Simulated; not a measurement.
# Rh4Pt12, r2SCAN: a self-consistent calculation at fixed positions

Program: an electronic-structure code (development build), plane waves with its own PAW datasets. The cell is a slab in vacuum. It was generated, and needn't be a real material.

## Input

Lengths are in Å, energies in eV and positions fractional. Keys for the starting density, mixing and convergence are left out.

```yaml
crystal:
  lattice:
    - [3.844641, 0.0, 0.0]
    - [0.095573, 3.9676, 0.0]
    - [0.0, 0.0, 30.48478015]
  atoms:
    - { symbol: Rh, position: [0.013577, 0.017771, 0.27882766] }
    - { symbol: Rh, position: [0.993384, 0.980918, 0.40470485] }
    - { symbol: Rh, position: [0.985621, 0.975876, 0.53777306] }
    - { symbol: Rh, position: [0.964466, 0.969473, 0.65975795] }
    - { symbol: Pt, position: [0.460721, 0.500212, 0.27926842] }
    - { symbol: Pt, position: [0.497316, 0.502293, 0.40964681] }
    - { symbol: Pt, position: [0.492638, 0.485562, 0.53752043] }
    - { symbol: Pt, position: [0.46804, 0.506745, 0.66427836] }
    - { symbol: Pt, position: [0.482576, 0.996048, 0.34575914] }
    - { symbol: Pt, position: [0.473759, 0.97682, 0.46479928] }
    - { symbol: Pt, position: [0.429403, 0.987561, 0.59457183] }
    - { symbol: Pt, position: [0.443863, 0.98545, 0.72117234] }
    - { symbol: Pt, position: [0.001605, 0.487521, 0.34606936] }
    - { symbol: Pt, position: [0.028521, 0.473331, 0.46753978] }
    - { symbol: Pt, position: [0.964099, 0.463365, 0.59627495] }
    - { symbol: Pt, position: [0.982686, 0.47904, 0.71830437] }
kpoints:
  mp_grid: { grid: [5, 5, 1], shift: [0.5, 0.5, 0.0] }
magnetization:
  spin_polarized: false
scf:
  occupations: { method: methfessel_paxton, width: 0.2328 }
  lower_state_search: "off"
hamiltonian:
  pseudopotentials: { kind: paw }
  xc: r2scan
efield:
  axis: 3
  dipole_correction: true
  amplitude: 0.142
basis:
  ecutwfc: 500
```

## Result

- Free energy: -176096.3135 eV per cell, -11006.0196 eV per atom (its zero depends on the PAW datasets)
- Energy extrapolated to zero smearing: -176096.3110 eV per cell
- Valence electrons: 284
- k-points at the start of the run: 13
- Spin: not polarised

Electrons near each atom are the smooth valence density's integral over a sphere (radii in Å: Rh 1.40, Pt 1.40). The spheres may overlap, only waves up to 11 Å⁻¹ are summed, and the values aren't ionic charges.

| Atom | Electrons |
|---|---|
| Rh 1 | 16.06 |
| Rh 2 | 16.50 |
| Rh 3 | 16.40 |
| Rh 4 | 16.41 |
| Pt 5 | 16.89 |
| Pt 6 | 17.30 |
| Pt 7 | 17.16 |
| Pt 8 | 17.25 |
| Pt 9 | 17.12 |
| Pt 10 | 17.19 |
| Pt 11 | 17.26 |
| Pt 12 | 17.02 |
| Pt 13 | 17.12 |
| Pt 14 | 17.17 |
| Pt 15 | 17.23 |
| Pt 16 | 17.11 |

Long-wave Fourier components of the smooth valence density, as its integral over the cell times exp(-iG·r), in electrons:

| h k l | d, Å | Re | Im |
|---|---|---|---|
| 0 0 1 | 30.485 | -179 | 2.68 |
| 0 0 2 | 15.242 | -3.82 | -0.96 |
| 0 0 3 | 10.162 | 63.2 | -3.57 |
| 0 0 4 | 7.621 | -1.69 | 4.62 |
| 0 0 5 | 6.097 | -31.3 | 0.77 |
| 0 0 6 | 5.081 | -11.4 | -7.04 |
| 0 0 7 | 4.355 | 40.5 | 5.70 |
| 0 1 0 | 3.968 | -1.79 | 0.54 |
| 0 1 1 | 3.934 | -0.93 | -1.50 |
| 0 1 -1 | 3.934 | 3.30 | -0.58 |
| 1 0 0 | 3.844 | 0.32 | -15.1 |
| 0 1 2 | 3.840 | 0.49 | 1.77 |
| 0 1 -2 | 3.840 | -0.59 | 0.34 |
| 1 0 1 | 3.813 | -2.17 | 8.66 |

This state isn't known to be the ground state.
